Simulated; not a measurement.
# Pb2H4Cl2F2, r2SCAN: a self-consistent calculation at fixed positions

Program: an electronic-structure code (development build), plane waves with its own PAW datasets. The cell is a known structure type with other elements put in, at an estimated volume. It was generated, and needn't be a real material.

## Input

Lengths are in Å, energies in eV and positions fractional. Keys for the starting density, mixing and convergence are left out.

```yaml
crystal:
  lattice:
    - [7.593089, 0.0, 0.0]
    - [0.0, 4.653623, 0.0]
    - [-1.759843, 0.0, 5.351032]
  atoms:
    - { symbol: Pb, position: [0.1916, 0.8602, 0.3506], spin: 0.1 }
    - { symbol: Pb, position: [0.8084, 0.3602, 0.6494], spin: 0.1 }
    - { symbol: H, position: [0.15, 0.6089, 0.292], spin: 0.1 }
    - { symbol: H, position: [0.85, 0.1089, 0.708], spin: 0.1 }
    - { symbol: H, position: [0.265, 0.894, 0.572], spin: 0.1 }
    - { symbol: H, position: [0.735, 0.394, 0.428], spin: 0.1 }
    - { symbol: Cl, position: [0.3661, 0.9939, 0.1699], spin: 0.1 }
    - { symbol: Cl, position: [0.6339, 0.4939, 0.8301], spin: 0.1 }
    - { symbol: F, position: [0.014, 0.0425, 0.2628], spin: 0.1 }
    - { symbol: F, position: [0.986, 0.5425, 0.7372], spin: 0.1 }
kpoints:
  mp_grid: { grid: [3, 4, 4], shift: [0.5, 0.5, 0.0] }
magnetization:
  spin_polarized: true
scf:
  occupations: { method: fermi_dirac, width: 0.0494 }
hamiltonian:
  pseudopotentials: { kind: paw }
  xc: r2scan
basis:
  ecutwfc: 500
total_charge: 1.0
```

## Result

- Free energy: -27658.7591 eV per cell, -2765.8759 eV per atom (its zero depends on the PAW datasets)
- Energy extrapolated to zero smearing: -27658.7416 eV per cell
- Valence electrons: 59
- k-points at the start of the run: 14
- Spin: collinear
- Total spin moment of the cell: about 1.0 μB

Electrons near each atom are the smooth valence density's integral over a sphere (radii in Å: Pb 1.40, H 0.66, Cl 1.28, F 0.96). The spheres may overlap, only waves up to 11 Å⁻¹ are summed, and the values aren't ionic charges. The spin moments are the program's own, from other spheres that don't overlap.

| Atom | Electrons | Spin moment, μB |
|---|---|---|
| Pb 1 | 15.15 | 0.03 |
| Pb 2 | 15.15 | 0.03 |
| H 3 | 1.12 | 0.05 |
| H 4 | 1.12 | 0.05 |
| H 5 | 1.15 | 0.06 |
| H 6 | 1.15 | 0.06 |
| Cl 7 | 6.54 | 0.11 |
| Cl 8 | 6.54 | 0.11 |
| F 9 | 7.23 | 0.04 |
| F 10 | 7.23 | 0.04 |

Long-wave Fourier components of the smooth valence density, as its integral over the cell times exp(-iG·r), in electrons:

| h k l | d, Å | Re | Im |
|---|---|---|---|
| 1 0 0 | 7.213 | 14.6 | 0.00 |
| 0 0 1 | 5.351 | -10.5 | 0.00 |
| 1 0 -1 | 5.133 | 15.9 | 0.00 |
| 1 1 0 | 3.910 | 15.2 | -19.1 |
| 1 -1 0 | 3.910 | -15.2 | -19.1 |
| 1 0 1 | 3.771 | -28.8 | 0.00 |
| 2 0 0 | 3.607 | -4.49 | 0.00 |
| 2 0 -1 | 3.548 | 13.0 | 0.00 |
| 0 1 1 | 3.511 | 8.32 | -25.7 |
| 0 1 -1 | 3.511 | -8.32 | 25.7 |
| 1 1 -1 | 3.448 | -9.21 | 12.6 |
| 1 -1 -1 | 3.448 | 9.21 | 12.6 |
| 1 1 1 | 2.930 | -6.54 | -4.95 |
| 1 -1 1 | 2.930 | 6.54 | -4.95 |

This state isn't known to be the ground state.
